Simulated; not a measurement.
# Mg6Se6, PBE: a self-consistent calculation at fixed positions

Program: an electronic-structure code (development build), plane waves with its own PAW datasets. The cell is a slab in vacuum. It was generated, and needn't be a real material.

## Input

Lengths are in Å, energies in eV and positions fractional. Keys for the starting density, mixing and convergence are left out.

```yaml
crystal:
  lattice:
    - [3.856154, 0.0, 0.0]
    - [1.954081, -3.327724, 0.0]
    - [0.0, 0.0, 27.974186]
  atoms:
    - { symbol: Mg, position: [0.099029, 0.113473, 0.037608] }
    - { symbol: Mg, position: [0.335863, 0.456261, 0.145113] }
    - { symbol: Mg, position: [0.725041, 0.711225, 0.26281] }
    - { symbol: Mg, position: [0.088816, 0.995962, 0.37413] }
    - { symbol: Mg, position: [0.446435, 0.347026, 0.484347] }
    - { symbol: Mg, position: [0.72959, 0.671597, 0.584593] }
    - { symbol: Se, position: [0.711346, 0.713616, 0.083656] }
    - { symbol: Se, position: [0.073282, 0.998904, 0.194319] }
    - { symbol: Se, position: [0.731895, 0.258785, 0.314873] }
    - { symbol: Se, position: [0.723404, 0.750228, 0.425063] }
    - { symbol: Se, position: [0.11879, 0.052269, 0.532921] }
    - { symbol: Se, position: [0.416301, 0.46656, 0.6483] }
kpoints:
  mp_grid: { grid: [5, 5, 1], shift: [0.5, 0.5, 0.0] }
magnetization:
  spin_polarized: false
scf:
  occupations: { method: fermi_dirac }
  lower_state_search: "off"
hamiltonian:
  pseudopotentials: { kind: paw }
  xc: pbe
basis:
  ecutwfc: 420
```

## Result

- Free energy: -44365.6429 eV per cell, -3697.1369 eV per atom (its zero depends on the PAW datasets)
- Energy extrapolated to zero smearing: -44365.5778 eV per cell
- Valence electrons: 156
- k-points at the start of the run: 13
- Spin: not polarised

Electrons near each atom are the smooth valence density's integral over a sphere (radii in Å: Mg 1.40, Se 1.40). The spheres may overlap, only waves up to 11 Å⁻¹ are summed, and the values aren't ionic charges.

| Atom | Electrons |
|---|---|
| Mg 1 | 8.99 |
| Mg 2 | 9.09 |
| Mg 3 | 9.05 |
| Mg 4 | 9.48 |
| Mg 5 | 9.04 |
| Mg 6 | 9.05 |
| Se 7 | 15.26 |
| Se 8 | 15.21 |
| Se 9 | 15.44 |
| Se 10 | 15.25 |
| Se 11 | 15.30 |
| Se 12 | 14.78 |

Long-wave Fourier components of the smooth valence density, as its integral over the cell times exp(-iG·r), in electrons:

| h k l | d, Å | Re | Im |
|---|---|---|---|
| 0 0 1 | 27.974 | -36.9 | -51.7 |
| 0 0 2 | 13.987 | 14.8 | -30.1 |
| 0 0 3 | 9.325 | -0.72 | -4.10 |
| 0 0 4 | 6.994 | -12.3 | -11.8 |
| 0 0 5 | 5.595 | -2.99 | -11.2 |
| 0 0 6 | 4.662 | 4.06 | -4.39 |
| 0 0 7 | 3.996 | -10.7 | -4.08 |
| 0 0 8 | 3.497 | -18.1 | -19.5 |
| 1 1 0 | 3.348 | 13.8 | -18.1 |
| 0 1 0 | 3.328 | 4.48 | 6.24 |
| 1 0 0 | 3.325 | 2.33 | 13.3 |
| 1 1 1 | 3.324 | -18.8 | -7.64 |
| 1 1 -1 | 3.324 | 2.33 | 2.56 |
| 0 1 1 | 3.304 | 4.80 | -13.3 |

This state isn't known to be the ground state.
